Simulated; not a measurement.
# SnSe4HgCu2, a composed functional: a self-consistent calculation at fixed positions

Program: an electronic-structure code (development build), plane waves with its own PAW datasets. The cell is a crystal's, with a point defect. It was generated, and needn't be a real material.

## Input

Lengths are in Å, energies in eV and positions fractional. Keys for the starting density, mixing and convergence are left out.

```yaml
crystal:
  lattice:
    - [-0.102311, 5.915997, -0.092034]
    - [5.914371, -0.102311, 0.108677]
    - [2.799587, 2.996984, -5.771034]
  atoms:
    - { symbol: Sn, position: [0.505191, 0.500799, 0.997801] }
    - { symbol: Se, position: [0.399222, 0.390811, 0.725158] }
    - { symbol: Se, position: [0.603468, 0.116304, 0.274761] }
    - { symbol: Se, position: [0.88478, 0.882517, 0.717638] }
    - { symbol: Hg, position: [0.12449, 0.605419, 0.277925] }
    - { symbol: Cu, position: [0.760059, 0.257844, 0.486746] }
    - { symbol: Cu, position: [0.235558, 0.740327, 0.501072] }
    - { symbol: Se, position: [0.000954, 0.99946, 0.001944] }
kpoints:
  mp_grid: { grid: [4, 4, 3], shift: [0.0, 0.5, 0.0] }
magnetization:
  spin_polarized: false
scf:
  occupations: { method: gaussian, width: 0.2289 }
  lower_state_search: "off"
hamiltonian:
  pseudopotentials: { kind: paw }
  xc: { exchange: r2scan, correlation: pbe }
basis:
  ecutwfc: 500
```

## Result

- Free energy: -55034.0838 eV per cell, -6879.2605 eV per atom (its zero depends on the PAW datasets)
- Energy extrapolated to zero smearing: -55034.0325 eV per cell
- Valence electrons: 136
- k-points at the start of the run: 24
- Spin: not polarised

Electrons near each atom are the smooth valence density's integral over a sphere (radii in Å: Sn 1.40, Se 1.40, Hg 1.40, Cu 1.40). The spheres may overlap, only waves up to 11 Å⁻¹ are summed, and the values aren't ionic charges.

| Atom | Electrons |
|---|---|
| Sn 1 | 12.30 |
| Se 2 | 15.08 |
| Se 3 | 15.05 |
| Se 4 | 15.09 |
| Hg 5 | 18.82 |
| Cu 6 | 18.55 |
| Cu 7 | 18.62 |
| Se 8 | 14.86 |

Long-wave Fourier components of the smooth valence density, as its integral over the cell times exp(-iG·r), in electrons:

| h k l | d, Å | Re | Im |
|---|---|---|---|
| 0 0 1 | 5.774 | -19.5 | -4.54 |
| 0 1 0 | 5.339 | -2.87 | 1.81 |
| 1 0 1 | 5.328 | -3.69 | -1.69 |
| 1 0 0 | 5.199 | 5.42 | -2.20 |
| 0 1 1 | 5.185 | 3.89 | 1.24 |
| 1 -1 0 | 4.251 | -12.2 | -0.70 |
| 1 1 1 | 4.110 | -6.99 | -2.62 |
| 1 -1 1 | 3.504 | 53.4 | 49.9 |
| 1 1 0 | 3.355 | 50.9 | 48.0 |
| 1 -1 -1 | 3.348 | 49.3 | -48.6 |
| 1 1 2 | 3.342 | 50.3 | -44.9 |
| 0 1 -1 | 3.280 | 5.84 | -2.00 |
| 1 0 2 | 3.271 | 5.11 | 1.36 |
| 1 0 -1 | 3.182 | 1.69 | 1.55 |

This state isn't known to be the ground state.
